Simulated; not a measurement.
# Ba2P2Ni2, PBE: a self-consistent calculation at fixed positions

Program: an electronic-structure code (development build), plane waves with its own PAW datasets. The cell is a known structure type with other elements put in, then strained and with its atoms displaced. It was generated, and needn't be a real material.

## Input

Lengths are in Å, energies in eV and positions fractional. Keys for the starting density, mixing and convergence are left out.

```yaml
crystal:
  lattice:
    - [2.128045, 3.671797, -0.02454]
    - [-2.124149, 3.669548, -0.003424]
    - [-0.041462, -0.031701, 8.324309]
  atoms:
    - { symbol: Ba, position: [0.987348, 0.076984, 0.984669] }
    - { symbol: Ba, position: [0.989873, 0.022028, 0.486543] }
    - { symbol: P, position: [0.330446, 0.307213, 0.258562] }
    - { symbol: P, position: [0.620084, 0.70485, 0.731047] }
    - { symbol: Ni, position: [0.329936, 0.281356, 0.754986] }
    - { symbol: Ni, position: [0.673643, 0.681038, 0.262449] }
kpoints:
  mp_grid: { grid: [5, 5, 2], shift: [0.5, 0.5, 0.5] }
magnetization:
  spin_polarized: false
scf:
  occupations: { method: fermi_dirac, width: 0.095 }
  lower_state_search: "off"
hamiltonian:
  pseudopotentials: { kind: paw }
  xc: pbe
basis:
  ecutwfc: 420
```

## Result

- Free energy: -25093.1134 eV per cell, -4182.1856 eV per atom (its zero depends on the PAW datasets)
- Energy extrapolated to zero smearing: -25093.0190 eV per cell
- Valence electrons: 66
- k-points at the start of the run: 25
- Spin: not polarised

Electrons near each atom are the smooth valence density's integral over a sphere (radii in Å: Ba 1.40, P 1.39, Ni 1.38). The spheres may overlap, only waves up to 11 Å⁻¹ are summed, and the values aren't ionic charges.

| Atom | Electrons |
|---|---|
| Ba 1 | 7.47 |
| Ba 2 | 7.51 |
| P 3 | 4.59 |
| P 4 | 4.67 |
| Ni 5 | 17.71 |
| Ni 6 | 17.60 |

Long-wave Fourier components of the smooth valence density, as its integral over the cell times exp(-iG·r), in electrons:

| h k l | d, Å | Re | Im |
|---|---|---|---|
| 0 0 1 | 8.324 | -1.61 | 0.12 |
| 0 0 2 | 4.162 | -25.8 | 4.98 |
| 1 0 0 | 3.681 | -7.70 | 0.34 |
| 0 1 0 | 3.678 | -1.79 | -3.92 |
| 1 1 0 | 3.671 | -14.2 | -4.77 |
| 1 0 -1 | 3.382 | -21.2 | -0.59 |
| 0 1 1 | 3.370 | 22.9 | 0.42 |
| 1 1 -1 | 3.368 | 16.8 | 1.78 |
| 0 1 -1 | 3.358 | -22.8 | -6.37 |
| 1 0 1 | 3.351 | 22.2 | -2.22 |
| 1 1 1 | 3.349 | -16.4 | -1.76 |
| 0 0 3 | 2.775 | 2.46 | -0.14 |
| 1 0 -2 | 2.774 | 20.5 | 0.82 |
| 1 1 -2 | 2.763 | 24.0 | 1.53 |

This state isn't known to be the ground state.
